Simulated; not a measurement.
# Ge4Gd4Ni4, a composed functional: a self-consistent calculation at fixed positions

Program: an electronic-structure code (development build), plane waves with its own PAW datasets. The cell is a slab in vacuum. It was generated, and needn't be a real material.

## Input

Lengths are in Å, energies in eV and positions fractional. Keys for the starting density, mixing and convergence are left out.

```yaml
crystal:
  lattice:
    - [4.321447, 0.0, 0.0]
    - [-0.249572, -6.877748, 0.0]
    - [0.0, 0.0, 14.41293]
  atoms:
    - { symbol: Ge, position: [0.266047, 0.325923, 0.455323] }
    - { symbol: Ge, position: [0.768793, 0.214281, 0.207344] }
    - { symbol: Ge, position: [0.255958, 0.828017, 0.29589] }
    - { symbol: Ge, position: [0.75439, 0.70553, 0.050937] }
    - { symbol: Gd, position: [0.230192, 0.991595, 0.110977] }
    - { symbol: Gd, position: [0.752957, 0.522866, 0.354223] }
    - { symbol: Gd, position: [0.253526, 0.493027, 0.153641] }
    - { symbol: Gd, position: [0.785145, 0.042758, 0.39704] }
    - { symbol: Ni, position: [0.281891, 0.224031, 0.296364] }
    - { symbol: Ni, position: [0.736145, 0.298079, 0.042781] }
    - { symbol: Ni, position: [0.273303, 0.718077, 0.454059] }
    - { symbol: Ni, position: [0.760102, 0.824314, 0.209507] }
kpoints:
  mp_grid: { grid: [4, 3, 1], shift: [0.5, 0.0, 0.0] }
magnetization:
  spin_polarized: false
scf:
  occupations: { method: fermi_dirac, width: 0.0531 }
  lower_state_search: standard
hamiltonian:
  pseudopotentials: { kind: paw }
  xc: { exchange: r2scan, correlation: pbe }
basis:
  ecutwfc: 500
```

## Result

- Free energy: -77937.2114 eV per cell, -6494.7676 eV per atom (its zero depends on the PAW datasets)
- Energy extrapolated to zero smearing: -77937.1404 eV per cell
- Valence electrons: 200
- k-points at the start of the run: 6
- Spin: not polarised

Electrons near each atom are the smooth valence density's integral over a sphere (radii in Å: Ge 1.40, Gd 1.40, Ni 1.38). The spheres may overlap, only waves up to 11 Å⁻¹ are summed, and the values aren't ionic charges.

| Atom | Electrons |
|---|---|
| Ge 1 | 12.96 |
| Ge 2 | 13.26 |
| Ge 3 | 13.23 |
| Ge 4 | 12.88 |
| Gd 5 | 15.95 |
| Gd 6 | 15.90 |
| Gd 7 | 15.91 |
| Gd 8 | 15.90 |
| Ni 9 | 17.84 |
| Ni 10 | 17.28 |
| Ni 11 | 17.37 |
| Ni 12 | 17.81 |

Long-wave Fourier components of the smooth valence density, as its integral over the cell times exp(-iG·r), in electrons:

| h k l | d, Å | Re | Im |
|---|---|---|---|
| 0 0 1 | 14.413 | -2.21 | -128 |
| 0 0 2 | 7.207 | -3.64 | 1.37 |
| 0 1 0 | 6.878 | 0.83 | -3.20 |
| 0 1 1 | 6.207 | -0.83 | -11.7 |
| 0 1 -1 | 6.207 | 3.53 | 3.22 |
| 0 1 2 | 4.976 | -13.1 | -0.78 |
| 0 1 -2 | 4.976 | -16.8 | 2.68 |
| 0 0 3 | 4.804 | -1.28 | -38.9 |
| 1 0 0 | 4.319 | -1.11 | 0.11 |
| 1 0 1 | 4.137 | 2.09 | 29.4 |
| 1 0 -1 | 4.137 | 2.96 | 30.2 |
| 0 1 3 | 3.939 | -0.16 | -2.94 |
| 0 1 -3 | 3.939 | -2.55 | -20.6 |
| 1 -1 0 | 3.719 | 2.96 | -0.35 |

This state isn't known to be the ground state.
